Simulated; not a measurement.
# KC3Ru, r2SCAN: a self-consistent calculation at fixed positions

Program: an electronic-structure code (development build), plane waves with its own PAW datasets. The cell is a known structure type with other elements put in, at an estimated volume. It was generated, and needn't be a real material.

## Input

Lengths are in Å, energies in eV and positions fractional. Keys for the starting density, mixing and convergence are left out.

```yaml
crystal:
  lattice:
    - [3.95407249, 0.0, 0.0]
    - [0.0, 3.95407249, 0.0]
    - [0.0, 0.0, 3.95407249]
  atoms:
    - { symbol: K, position: [0.0, 0.0, 0.0] }
    - { symbol: C, position: [0.0, 0.5, 0.5] }
    - { symbol: C, position: [0.5, 0.0, 0.5] }
    - { symbol: C, position: [0.5, 0.5, 0.0] }
    - { symbol: Ru, position: [0.5, 0.5, 0.5] }
kpoints:
  mp_grid: { grid: [5, 5, 5], shift: [0.5, 0.5, 0.5] }
magnetization:
  spin_polarized: false
scf:
  occupations: { method: gaussian, width: 0.0298 }
  lower_state_search: "off"
hamiltonian:
  pseudopotentials: { kind: paw }
  xc: r2scan
basis:
  ecutwfc: 500
```

## Result

- Free energy: -8179.4251 eV per cell, -1635.8850 eV per atom (its zero depends on the PAW datasets)
- Energy extrapolated to zero smearing: -8179.4240 eV per cell
- Valence electrons: 37
- k-points at the start of the run: 10
- Spin: not polarised

Electrons near each atom are the smooth valence density's integral over a sphere (radii in Å: K 1.40, C 1.06, Ru 1.40). The spheres may overlap, only waves up to 11 Å⁻¹ are summed, and the values aren't ionic charges.

| Atom | Electrons |
|---|---|
| K 1 | 8.04 |
| C 2 | 3.64 |
| C 3 | 3.64 |
| C 4 | 3.64 |
| Ru 5 | 16.27 |

Long-wave Fourier components of the smooth valence density, as its integral over the cell times exp(-iG·r), in electrons:

| h k l | d, Å | Re | Im |
|---|---|---|---|
| 0 0 1 | 3.954 | -8.32 | 0.00 |
| 0 1 0 | 3.954 | -8.32 | 0.00 |
| 1 0 0 | 3.954 | -8.32 | 0.00 |
| 0 1 1 | 2.796 | 11.5 | 0.00 |
| 0 1 -1 | 2.796 | 11.5 | 0.00 |
| 1 0 1 | 2.796 | 11.5 | 0.00 |
| 1 0 -1 | 2.796 | 11.5 | 0.00 |
| 1 1 0 | 2.796 | 11.5 | 0.00 |
| 1 -1 0 | 2.796 | 11.5 | 0.00 |
| 1 1 1 | 2.283 | 1.27 | 0.00 |
| 1 1 -1 | 2.283 | 1.27 | 0.00 |
| 1 -1 1 | 2.283 | 1.27 | 0.00 |
| 1 -1 -1 | 2.283 | 1.27 | 0.00 |
| 0 0 2 | 1.977 | 11.7 | 0.00 |

This state isn't known to be the ground state.
